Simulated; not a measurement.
# Os4Th2, r2SCAN: a self-consistent calculation at fixed positions

Program: an electronic-structure code (development build), plane waves with its own PAW datasets. The cell is strained, with displaced atoms. It was generated, and needn't be a real material.

## Input

Lengths are in Å, energies in eV and positions fractional. Keys for the starting density, mixing and convergence are left out.

```yaml
crystal:
  lattice:
    - [-0.002578, 3.94027, 3.912137]
    - [3.93397, -0.001859, 3.911418]
    - [3.934215, 3.939795, -0.002104]
  atoms:
    - { symbol: Os, position: [0.61781, 0.62527, 0.631948], spin: 2.0 }
    - { symbol: Os, position: [0.112495, 0.611052, 0.640592], spin: -2.0 }
    - { symbol: Os, position: [0.652648, 0.573347, 0.119333], spin: 2.0 }
    - { symbol: Os, position: [0.596399, 0.117527, 0.645596], spin: -2.0 }
    - { symbol: Th, position: [0.015367, 0.987335, 0.004181] }
    - { symbol: Th, position: [0.268444, 0.245887, 0.250536] }
  symmetry: { detect: false, time_reversal: true }
kpoints:
  mp_grid: { grid: [4, 4, 4], shift: [0.0, 0.0, 0.5] }
magnetization:
  spin_polarized: true
scf:
  occupations: { method: methfessel_paxton, width: 0.0929 }
  lower_state_search: "off"
hamiltonian:
  pseudopotentials: { kind: paw }
  xc: r2scan
basis:
  ecutwfc: 500
```

## Result

- Free energy: -72080.5702 eV per cell, -12013.4284 eV per atom (its zero depends on the PAW datasets)
- Energy extrapolated to zero smearing: -72080.5709 eV per cell
- Valence electrons: 88
- k-points at the start of the run: 32
- Spin: collinear, with every site's spin moment under 0.01 μB

Electrons near each atom are the smooth valence density's integral over a sphere (radii in Å: Os 1.40, Th 1.40). The spheres may overlap, only waves up to 11 Å⁻¹ are summed, and the values aren't ionic charges.

| Atom | Electrons |
|---|---|
| Os 1 | 14.86 |
| Os 2 | 14.87 |
| Os 3 | 14.90 |
| Os 4 | 14.87 |
| Th 5 | 8.63 |
| Th 6 | 8.62 |

Long-wave Fourier components of the smooth valence density, as its integral over the cell times exp(-iG·r), in electrons:

| h k l | d, Å | Re | Im |
|---|---|---|---|
| 1 0 0 | 4.539 | -10.8 | 9.78 |
| 0 0 1 | 4.538 | -7.66 | 12.8 |
| 0 1 0 | 4.538 | -12.9 | 7.39 |
| 1 1 1 | 4.535 | -6.48 | -13.7 |
| 1 0 1 | 3.941 | 2.40 | -0.11 |
| 0 1 1 | 3.935 | -3.74 | -0.57 |
| 1 1 0 | 3.913 | -2.21 | 0.12 |
| 1 -1 0 | 2.785 | 5.21 | -5.71 |
| 1 1 2 | 2.784 | 6.43 | -2.57 |
| 0 1 -1 | 2.777 | 6.50 | -1.59 |
| 2 1 1 | 2.776 | 5.87 | -0.35 |
| 1 0 -1 | 2.776 | 6.04 | 2.97 |
| 1 2 1 | 2.774 | 5.06 | 4.09 |
| 1 -1 1 | 2.375 | 8.21 | -14.2 |

This state isn't known to be the ground state.
